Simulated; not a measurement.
# CdPdF3Zn, CAM-B3LYP: a self-consistent calculation at fixed positions

Program: an electronic-structure code (development build), plane waves with its own PAW datasets. The cell is a crystal's, with a point defect. It was generated, and needn't be a real material.

## Input

Lengths are in Å, energies in eV and positions fractional. Keys for the starting density, mixing and convergence are left out.

```yaml
crystal:
  lattice:
    - [4.198976, -0.037, -0.015924]
    - [-0.037, 4.138832, -0.022167]
    - [-0.015924, -0.022167, 4.176579]
  atoms:
    - { symbol: Cd, position: [0.489547, 0.491601, 0.512247] }
    - { symbol: Pd, position: [0.013245, 0.005965, 0.005406] }
    - { symbol: F, position: [0.512924, 0.497534, 0.003859] }
    - { symbol: F, position: [0.995341, 0.491976, 0.492311] }
    - { symbol: F, position: [0.503082, 0.995637, 0.500306] }
    - { symbol: Zn, position: [0.191088, 0.471742, 0.062429] }
kpoints:
  mp_grid: { grid: [3, 3, 3], shift: [0, 0, 0] }
magnetization:
  spin_polarized: false
scf:
  occupations: { method: fermi_dirac }
hamiltonian:
  pseudopotentials: { kind: paw }
  xc: cam_b3lyp
basis:
  ecutwfc: 420
```

## Result

The hybrid ran on the mesh above. Its free energy and density were then corrected to a 4×4×4 mesh, by adding the change that a BLYP run showed between the two meshes.

- Free energy: -21015.0168 eV per cell, -3502.5028 eV per atom (its zero depends on the PAW datasets)
- Valence electrons: 71
- k-points at the start of the run: 14
- Spin: not polarised

Electrons near each atom are the smooth valence density's integral over a sphere (radii in Å: Cd 1.40, Pd 1.40, F 0.96, Zn 1.40). The spheres may overlap, only waves up to 11 Å⁻¹ are summed, and the values aren't ionic charges.

| Atom | Electrons |
|---|---|
| Cd 1 | 19.28 |
| Pd 2 | 17.51 |
| F 3 | 7.28 |
| F 4 | 6.80 |
| F 5 | 6.77 |
| Zn 6 | 15.15 |

Long-wave Fourier components of the smooth valence density, as its integral over the cell times exp(-iG·r), in electrons:

| h k l | d, Å | Re | Im |
|---|---|---|---|
| 1 0 0 | 4.198 | -4.20 | -10.5 |
| 0 0 1 | 4.176 | 1.17 | -3.43 |
| 0 1 0 | 4.138 | -17.1 | -3.35 |
| 1 -1 0 | 2.974 | 17.9 | 7.71 |
| 1 0 -1 | 2.972 | 25.4 | -4.45 |
| 0 1 -1 | 2.955 | 12.4 | -3.22 |
| 1 0 1 | 2.950 | 19.4 | -9.85 |
| 0 1 1 | 2.924 | 11.2 | 1.03 |
| 1 1 0 | 2.921 | 14.8 | 6.37 |
| 1 -1 1 | 2.425 | 14.0 | 6.51 |
| 1 -1 -1 | 2.420 | 8.50 | 4.15 |
| 1 1 -1 | 2.409 | 6.71 | 1.24 |
| 1 1 1 | 2.379 | 11.1 | 5.41 |
| 2 0 0 | 2.099 | 25.5 | -5.23 |

This state isn't known to be the ground state.
